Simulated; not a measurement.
# Ni2I4, PBEsol: a self-consistent calculation at fixed positions

Program: an electronic-structure code (development build), plane waves with its own PAW datasets. The cell is strained, with displaced atoms. It was generated, and needn't be a real material.

## Input

Lengths are in Å, energies in eV and positions fractional. Keys for the starting density, mixing and convergence are left out.

```yaml
crystal:
  lattice:
    - [5.743452, 3.326148, -0.023004]
    - [-1.919045, 3.334048, -0.008809]
    - [-1.9287, 1.088667, 6.452837]
  atoms:
    - { symbol: Ni, position: [0.977027, 0.076219, 0.973757] }
    - { symbol: Ni, position: [0.47812, 0.505202, 0.008234] }
    - { symbol: I, position: [0.124218, 0.692548, 0.762887] }
    - { symbol: I, position: [0.633662, 0.087759, 0.771882] }
    - { symbol: I, position: [0.344949, 0.865203, 0.237138] }
    - { symbol: I, position: [0.851986, 0.398866, 0.269921] }
kpoints:
  mp_grid: { grid: [3, 5, 3], shift: [0.5, 0.5, 0.5] }
magnetization:
  spin_polarized: false
scf:
  occupations: { method: fermi_dirac }
  lower_state_search: "off"
hamiltonian:
  pseudopotentials: { kind: paw }
  xc: pbesol
basis:
  ecutwfc: 420
```

## Result

- Free energy: -41339.1081 eV per cell, -6889.8514 eV per atom (its zero depends on the PAW datasets)
- Energy extrapolated to zero smearing: -41338.9645 eV per cell
- Valence electrons: 104
- k-points at the start of the run: 23
- Spin: not polarised

Electrons near each atom are the smooth valence density's integral over a sphere (radii in Å: Ni 1.38, I 1.40). The spheres may overlap, only waves up to 11 Å⁻¹ are summed, and the values aren't ionic charges.

| Atom | Electrons |
|---|---|
| Ni 1 | 17.47 |
| Ni 2 | 17.42 |
| I 3 | 15.11 |
| I 4 | 15.10 |
| I 5 | 15.07 |
| I 6 | 15.02 |

Long-wave Fourier components of the smooth valence density, as its integral over the cell times exp(-iG·r), in electrons:

| h k l | d, Å | Re | Im |
|---|---|---|---|
| 1 0 0 | 6.534 | 1.18 | 0.38 |
| 0 0 1 | 6.453 | 35.9 | 1.81 |
| 1 0 -1 | 5.057 | -0.96 | -5.22 |
| 1 0 1 | 4.235 | -3.44 | 1.97 |
| 0 1 0 | 3.691 | 2.53 | 0.36 |
| 0 1 1 | 3.682 | -0.82 | 5.72 |
| 1 1 0 | 3.288 | 32.5 | -3.93 |
| 1 -1 -1 | 3.276 | 27.7 | 8.80 |
| 2 0 0 | 3.267 | 19.0 | 6.73 |
| 0 0 2 | 3.227 | -14.5 | 8.70 |
| 2 0 -1 | 3.146 | -13.7 | -2.37 |
| 1 -1 0 | 3.145 | -15.1 | 4.72 |
| 1 1 1 | 3.143 | -12.4 | 0.94 |
| 1 0 -2 | 3.119 | 3.67 | -7.52 |

This state isn't known to be the ground state.
